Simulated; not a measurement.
# Au2As2Tl2, PBE: a self-consistent calculation at fixed positions

Program: an electronic-structure code (development build), plane waves with its own PAW datasets. The cell is a known structure type with other elements put in, then strained and with its atoms displaced. It was generated, and needn't be a real material.

## Input

Lengths are in Å, energies in eV and positions fractional. Keys for the starting density, mixing and convergence are left out.

```yaml
crystal:
  lattice:
    - [2.180583, 3.836234, 0.008167]
    - [-2.215544, 3.856419, 0.00459]
    - [0.006421, 0.013222, 7.864128]
  atoms:
    - { symbol: Au, position: [0.921063, 0.083615, 0.992611] }
    - { symbol: Au, position: [0.977268, 0.045503, 0.472708] }
    - { symbol: As, position: [0.334765, 0.371912, 0.250104] }
    - { symbol: As, position: [0.717521, 0.587005, 0.736159] }
    - { symbol: Tl, position: [0.26985, 0.398798, 0.721934] }
    - { symbol: Tl, position: [0.667838, 0.654205, 0.244737] }
kpoints:
  mp_grid: { grid: [5, 5, 3], shift: [0.0, 0.5, 0.5] }
magnetization:
  spin_polarized: false
scf:
  occupations: { method: fermi_dirac }
  lower_state_search: "off"
hamiltonian:
  pseudopotentials: { kind: paw }
  xc: pbe
basis:
  ecutwfc: 420
```

## Result

- Free energy: -58893.8246 eV per cell, -9815.6374 eV per atom (its zero depends on the PAW datasets)
- Energy extrapolated to zero smearing: -58893.7899 eV per cell
- Valence electrons: 94
- k-points at the start of the run: 38
- Spin: not polarised

Electrons near each atom are the smooth valence density's integral over a sphere (radii in Å: Au 1.40, As 1.40, Tl 1.40). The spheres may overlap, only waves up to 11 Å⁻¹ are summed, and the values aren't ionic charges.

| Atom | Electrons |
|---|---|
| Au 1 | 17.72 |
| Au 2 | 17.76 |
| As 3 | 14.14 |
| As 4 | 14.42 |
| Tl 5 | 11.64 |
| Tl 6 | 11.52 |

Long-wave Fourier components of the smooth valence density, as its integral over the cell times exp(-iG·r), in electrons:

| h k l | d, Å | Re | Im |
|---|---|---|---|
| 0 0 1 | 7.864 | -2.62 | -2.43 |
| 0 0 2 | 3.932 | -12.4 | 0.52 |
| 1 1 0 | 3.846 | 13.0 | -2.43 |
| 0 1 0 | 3.832 | -3.97 | -11.3 |
| 1 0 0 | 3.802 | 12.6 | 8.94 |
| 1 1 1 | 3.460 | 7.80 | -1.77 |
| 1 1 -1 | 3.450 | -5.44 | 3.57 |
| 0 1 1 | 3.445 | -2.04 | -7.47 |
| 0 1 -1 | 3.444 | 3.46 | 2.70 |
| 1 0 1 | 3.427 | -6.54 | 9.60 |
| 1 0 -1 | 3.419 | 4.50 | 0.46 |
| 1 1 2 | 2.754 | 32.6 | 4.79 |
| 1 1 -2 | 2.745 | 31.5 | -7.95 |
| 0 1 2 | 2.745 | 43.1 | -0.27 |

This state isn't known to be the ground state.
